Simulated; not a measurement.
# O12B4Sc4, PBE: a self-consistent calculation at fixed positions

Program: an electronic-structure code (development build), plane waves with its own PAW datasets. The cell is disordered. It was generated, and needn't be a real material.

## Input

Lengths are in Å, energies in eV and positions fractional. Keys for the starting density, mixing and convergence are left out.

```yaml
crystal:
  lattice:
    - [5.611317, -0.087459, 0.651868]
    - [-0.189063, 6.270118, -0.404145]
    - [1.539075, -0.239115, 6.285992]
  atoms:
    - { symbol: O, position: [0.330759, 0.355923, 0.967565] }
    - { symbol: O, position: [0.161366, 0.573746, 0.610317] }
    - { symbol: O, position: [0.432678, 0.27483, 0.580327] }
    - { symbol: O, position: [0.631406, 0.331525, 0.979064] }
    - { symbol: O, position: [0.309592, 0.613254, 0.833492] }
    - { symbol: O, position: [0.649976, 0.602848, 0.958243] }
    - { symbol: O, position: [0.79095, 0.682543, 0.613782] }
    - { symbol: O, position: [0.860761, 0.281117, 0.717165] }
    - { symbol: O, position: [0.953344, 0.599864, 0.971203] }
    - { symbol: O, position: [0.196571, 0.07914, 0.661525] }
    - { symbol: O, position: [0.15861, 0.855679, 0.929587] }
    - { symbol: O, position: [0.005527, 0.340222, 0.15889] }
    - { symbol: B, position: [0.129891, 0.360857, 0.800875] }
    - { symbol: B, position: [0.44892, 0.925445, 0.705595] }
    - { symbol: B, position: [0.596516, 0.445844, 0.725881] }
    - { symbol: B, position: [0.912946, 0.396844, 0.465927] }
    - { symbol: Sc, position: [0.137696, 0.702299, 0.257127] }
    - { symbol: Sc, position: [0.593754, 0.571193, 0.344519] }
    - { symbol: Sc, position: [0.300712, 0.16168, 0.275903] }
    - { symbol: Sc, position: [0.775568, 0.965815, 0.902121] }
kpoints:
  mp_grid: { grid: [4, 3, 3], shift: [0.0, 0.0, 0.5] }
magnetization:
  spin_polarized: false
scf:
  occupations: { method: fermi_dirac }
  lower_state_search: "off"
hamiltonian:
  pseudopotentials: { kind: paw }
  xc: pbe
basis:
  ecutwfc: 420
```

## Result

- Free energy: -15943.8188 eV per cell, -797.1909 eV per atom (its zero depends on the PAW datasets)
- Energy extrapolated to zero smearing: -15943.6536 eV per cell
- Valence electrons: 128
- k-points at the start of the run: 19
- Spin: not polarised

Electrons near each atom are the smooth valence density's integral over a sphere (radii in Å: O 0.95, B 1.15, Sc 1.40). The spheres may overlap, only waves up to 11 Å⁻¹ are summed, and the values aren't ionic charges.

| Atom | Electrons |
|---|---|
| O 1 | 5.60 |
| O 2 | 5.51 |
| O 3 | 5.60 |
| O 4 | 5.59 |
| O 5 | 5.57 |
| O 6 | 5.57 |
| O 7 | 5.55 |
| O 8 | 5.65 |
| O 9 | 5.51 |
| O 10 | 5.57 |
| O 11 | 5.53 |
| O 12 | 5.50 |
| B 13 | 2.72 |
| B 14 | 2.28 |
| B 15 | 2.92 |
| B 16 | 2.65 |
| Sc 17 | 9.47 |
| Sc 18 | 9.49 |
| Sc 19 | 9.46 |
| Sc 20 | 9.39 |

Long-wave Fourier components of the smooth valence density, as the integral over the cell of the density times exp(-iG·r), in electrons:

| h k l | d, Å | Re | Im |
|---|---|---|---|
| 0 1 0 | 6.249 | -23.9 | -1.32 |
| 0 0 1 | 6.043 | 12.9 | 12.5 |
| 1 0 0 | 5.295 | 3.10 | -8.47 |
| 1 0 1 | 4.911 | -3.79 | 6.40 |
| 0 1 -1 | 4.564 | 0.15 | -0.94 |
| 0 1 1 | 4.153 | 0.46 | 6.32 |
| 1 -1 0 | 4.074 | 6.87 | -13.0 |
| 1 -1 1 | 4.046 | -10.4 | 3.53 |
| 1 1 0 | 4.007 | -1.69 | 2.55 |
| 1 1 1 | 3.700 | 0.79 | 12.8 |
| 1 0 -1 | 3.437 | 10.4 | 4.35 |
| 1 0 2 | 3.131 | -10.5 | 3.79 |
| 0 2 0 | 3.125 | -5.73 | -11.6 |
| 1 1 -1 | 3.067 | 12.0 | 2.61 |

This state isn't known to be the ground state.
